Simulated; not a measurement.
# Mg3La3Pt3, PBEsol: a self-consistent calculation at fixed positions

Program: an electronic-structure code (development build), plane waves with its own PAW datasets. The cell is a slab in vacuum. It was generated, and needn't be a real material.

## Input

Lengths are in Å, energies in eV and positions fractional. Keys for the starting density, mixing and convergence are left out.

```yaml
crystal:
  lattice:
    - [4.141544, 0.0, 0.0]
    - [-0.002914, -7.467105, 0.0]
    - [0.0, 0.0, 17.123342]
  atoms:
    - { symbol: Mg, position: [0.4971, 0.603461, 0.336323] }
    - { symbol: Mg, position: [0.52775, 0.071229, 0.141964] }
    - { symbol: Mg, position: [0.484924, 0.694267, 0.034748] }
    - { symbol: La, position: [0.992147, 0.743548, 0.197252] }
    - { symbol: La, position: [0.054612, 0.192296, 0.260421] }
    - { symbol: La, position: [0.005196, 0.34409, 0.047959] }
    - { symbol: Pt, position: [0.97093, 0.945404, 0.02571] }
    - { symbol: Pt, position: [0.486624, 0.433712, 0.171736] }
    - { symbol: Pt, position: [0.50005, 0.928026, 0.294541] }
kpoints:
  mp_grid: { grid: [4, 3, 1], shift: [0.0, 0.5, 0.0] }
magnetization:
  spin_polarized: false
scf:
  occupations: { method: fermi_dirac, width: 0.0518 }
  lower_state_search: "off"
hamiltonian:
  pseudopotentials: { kind: paw }
  xc: pbesol
basis:
  ecutwfc: 420
```

## Result

- Free energy: -61373.3049 eV per cell, -6819.2561 eV per atom (its zero depends on the PAW datasets)
- Energy extrapolated to zero smearing: -61373.2741 eV per cell
- Valence electrons: 117
- k-points at the start of the run: 7
- Spin: not polarised

Electrons near each atom are the smooth valence density's integral over a sphere (radii in Å: Mg 1.40, La 1.40, Pt 1.40). The spheres may overlap, only waves up to 11 Å⁻¹ are summed, and the values aren't ionic charges.

| Atom | Electrons |
|---|---|
| Mg 1 | 8.89 |
| Mg 2 | 9.12 |
| Mg 3 | 8.91 |
| La 4 | 8.26 |
| La 5 | 8.31 |
| La 6 | 8.23 |
| Pt 7 | 16.82 |
| Pt 8 | 16.98 |
| Pt 9 | 17.05 |

Long-wave Fourier components of the smooth valence density, as the integral over the cell of the density times exp(-iG·r), in electrons:

| h k l | d, Å | Re | Im |
|---|---|---|---|
| 0 0 1 | 17.123 | 44.6 | -77.4 |
| 0 0 2 | 8.562 | -14.7 | -25.5 |
| 0 1 0 | 7.467 | 11.2 | 9.59 |
| 0 1 1 | 6.845 | 8.31 | -4.40 |
| 0 1 -1 | 6.845 | 1.65 | 4.12 |
| 0 0 3 | 5.708 | 17.3 | 0.68 |
| 0 1 2 | 5.628 | -7.43 | 9.45 |
| 0 1 -2 | 5.628 | 12.9 | -0.92 |
| 0 1 3 | 4.535 | 17.6 | 23.9 |
| 0 1 -3 | 4.535 | 17.5 | 14.0 |
| 0 0 4 | 4.281 | 15.1 | -19.2 |
| 1 0 0 | 4.141 | -19.8 | -0.13 |
| 1 0 1 | 4.026 | 7.49 | 26.5 |
| 1 0 -1 | 4.026 | 10.7 | -22.2 |

This state isn't known to be the ground state.
